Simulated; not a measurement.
# Te2OsSc6, a composed functional: a self-consistent calculation at fixed positions

Program: an electronic-structure code (development build), plane waves with its own PAW datasets. The cell is strained, with displaced atoms. It was generated, and needn't be a real material.

## Input

Lengths are in Å, energies in eV and positions fractional. Keys for the starting density, mixing and convergence are left out.

```yaml
crystal:
  lattice:
    - [7.603997, -0.008458, 0.03164]
    - [-3.809324, 6.882171, -0.148107]
    - [0.016029, -0.077387, 3.912036]
  atoms:
    - { symbol: Te, position: [0.339008, 0.677132, 0.004344] }
    - { symbol: Te, position: [0.660698, 0.327937, 0.005663] }
    - { symbol: Os, position: [0.001053, 0.014833, 0.48101] }
    - { symbol: Sc, position: [0.608321, 0.008598, 0.521466] }
    - { symbol: Sc, position: [0.37253, 0.381381, 0.499078] }
    - { symbol: Sc, position: [0.988517, 0.618391, 0.493215] }
    - { symbol: Sc, position: [0.228959, 0.991803, 0.007971] }
    - { symbol: Sc, position: [0.753491, 0.758205, 0.977049] }
    - { symbol: Sc, position: [0.99715, 0.235904, 0.000566] }
kpoints:
  mp_grid: { grid: [3, 3, 5], shift: [0.0, 0.5, 0.0] }
magnetization:
  spin_polarized: false
scf:
  occupations: { method: fermi_dirac }
  lower_state_search: "off"
hamiltonian:
  pseudopotentials: { kind: paw }
  xc: { exchange: { rpbe: 0.58, pbe: 0.42 }, correlation: lda }
basis:
  ecutwfc: 420
```

## Result

- Free energy: -38537.7232 eV per cell, -4281.9692 eV per atom (its zero depends on the PAW datasets)
- Energy extrapolated to zero smearing: -38537.5671 eV per cell
- Valence electrons: 114
- k-points at the start of the run: 23
- Spin: not polarised

Electrons near each atom are the smooth valence density's integral over a sphere (radii in Å: Te 1.40, Os 1.40, Sc 1.40). The spheres may overlap, only waves up to 11 Å⁻¹ are summed, and the values aren't ionic charges.

| Atom | Electrons |
|---|---|
| Te 1 | 14.32 |
| Te 2 | 14.32 |
| Os 3 | 14.98 |
| Sc 4 | 9.52 |
| Sc 5 | 9.51 |
| Sc 6 | 9.49 |
| Sc 7 | 9.72 |
| Sc 8 | 9.64 |
| Sc 9 | 9.74 |

Long-wave Fourier components of the smooth valence density, as its integral over the cell times exp(-iG·r), in electrons:

| h k l | d, Å | Re | Im |
|---|---|---|---|
| 0 1 0 | 6.874 | 7.88 | -1.13 |
| 1 -1 0 | 6.659 | 6.16 | 0.44 |
| 1 0 0 | 6.648 | 5.88 | -0.02 |
| 1 -2 0 | 3.928 | 15.0 | 5.44 |
| 1 1 0 | 3.922 | 17.2 | 1.46 |
| 0 0 1 | 3.910 | 11.4 | -0.75 |
| 2 -1 0 | 3.802 | 18.9 | -4.07 |
| 0 1 -1 | 3.457 | -7.52 | 1.88 |
| 0 2 0 | 3.437 | -1.05 | -2.14 |
| 1 -1 1 | 3.411 | -10.6 | -0.76 |
| 1 0 -1 | 3.388 | -8.01 | 2.28 |
| 1 0 1 | 3.353 | -11.7 | -1.60 |
| 0 1 1 | 3.343 | -9.20 | 1.76 |
| 1 -1 -1 | 3.334 | -8.24 | 0.32 |

This state isn't known to be the ground state.
